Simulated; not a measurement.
# Pr2Se2Te, PBE +U with spin-orbit coupling: a self-consistent calculation at fixed positions

Program: an electronic-structure code (development build), plane waves with its own PAW datasets. The cell is a known structure type with other elements put in, at an estimated volume. It was generated, and needn't be a real material.

## Input

Lengths are in Å, energies in eV and positions fractional. Keys for the starting density, mixing and convergence are left out.

```yaml
crystal:
  lattice:
    - [0.0, 4.488003, 0.0]
    - [4.488003, 0.0, 0.0]
    - [2.244002, 2.244002, -7.1134]
  atoms:
    - { symbol: Pr, position: [0.34094, 0.34094, 0.31812] }
    - { symbol: Pr, position: [0.65906, 0.65906, 0.68188] }
    - { symbol: Se, position: [0.25, 0.75, 0.5] }
    - { symbol: Se, position: [0.75, 0.25, 0.5] }
    - { symbol: Te, position: [0.0, 0.0, 0.0] }
kpoints:
  mp_grid: { grid: [4, 4, 3], shift: [0.5, 0.5, 0.5] }
magnetization:
  noncollinear: true
  spin_orbit: true
scf:
  occupations: { method: fermi_dirac }
hamiltonian:
  pseudopotentials: { kind: paw_fr }
  xc: pbe
  hubbard:
    projectors: all-electron-ortho-atomic
    sites: [{ species: Pr, l: f, u: 2.87, j: 0.56 }]
basis:
  ecutwfc: 420
```

## Result

- Free energy: -31805.2207 eV per cell, -6361.0441 eV per atom (its zero depends on the PAW datasets)
- Energy extrapolated to zero smearing: -31805.2140 eV per cell
- Valence electrons: 74
- k-points at the start of the run: 24 (the crystal's symmetry wasn't imposed)
- Spin: spinor wavefunctions, with every site's spin moment under 0.01 μB

Electrons near each atom are the smooth valence density's integral over a sphere (radii in Å: Pr 1.40, Se 1.40, Te 1.40). The spheres may overlap, only waves up to 11 Å⁻¹ are summed, and the values aren't ionic charges.

| Atom | Electrons |
|---|---|
| Pr 1 | 10.70 |
| Pr 2 | 10.70 |
| Se 3 | 15.63 |
| Se 4 | 15.63 |
| Te 5 | 14.07 |

Eigenvalues of the Hubbard occupation matrices (spin and orbital together):

- Pr 1 4f: 0.01 0.01 0.02 0.02 0.03 0.03 0.03 0.03 0.05 0.05 0.07 0.07 0.98 0.98
- Pr 2 4f: 0.01 0.01 0.02 0.02 0.03 0.03 0.03 0.03 0.05 0.05 0.07 0.07 0.98 0.98

Long-wave Fourier components of the smooth valence density, as its integral over the cell times exp(-iG·r), in electrons:

| h k l | d, Å | Re | Im |
|---|---|---|---|
| 0 0 1 | 7.113 | -24.2 | 0.00 |
| 0 1 1 | 4.280 | 3.30 | 0.00 |
| 1 0 1 | 4.280 | 3.30 | 0.00 |
| 0 1 0 | 4.280 | 3.31 | 0.00 |
| 1 0 0 | 4.280 | 3.30 | 0.00 |
| 0 0 2 | 3.557 | 26.0 | 0.00 |
| 0 1 2 | 3.260 | 22.6 | 0.00 |
| 1 0 2 | 3.260 | 22.6 | 0.00 |
| 0 1 -1 | 3.260 | 22.6 | 0.00 |
| 1 0 -1 | 3.260 | 22.6 | 0.00 |
| 1 -1 0 | 3.174 | -0.84 | 0.00 |
| 1 1 1 | 3.174 | -0.84 | 0.00 |
| 1 1 2 | 2.898 | 26.0 | 0.00 |
| 1 -1 1 | 2.898 | 26.0 | 0.00 |

A later search on this cell and these settings reached a state 638 meV per atom lower, so the state above isn't the ground state. An open f shell has many self-consistent states, and a run often ends in a higher one.
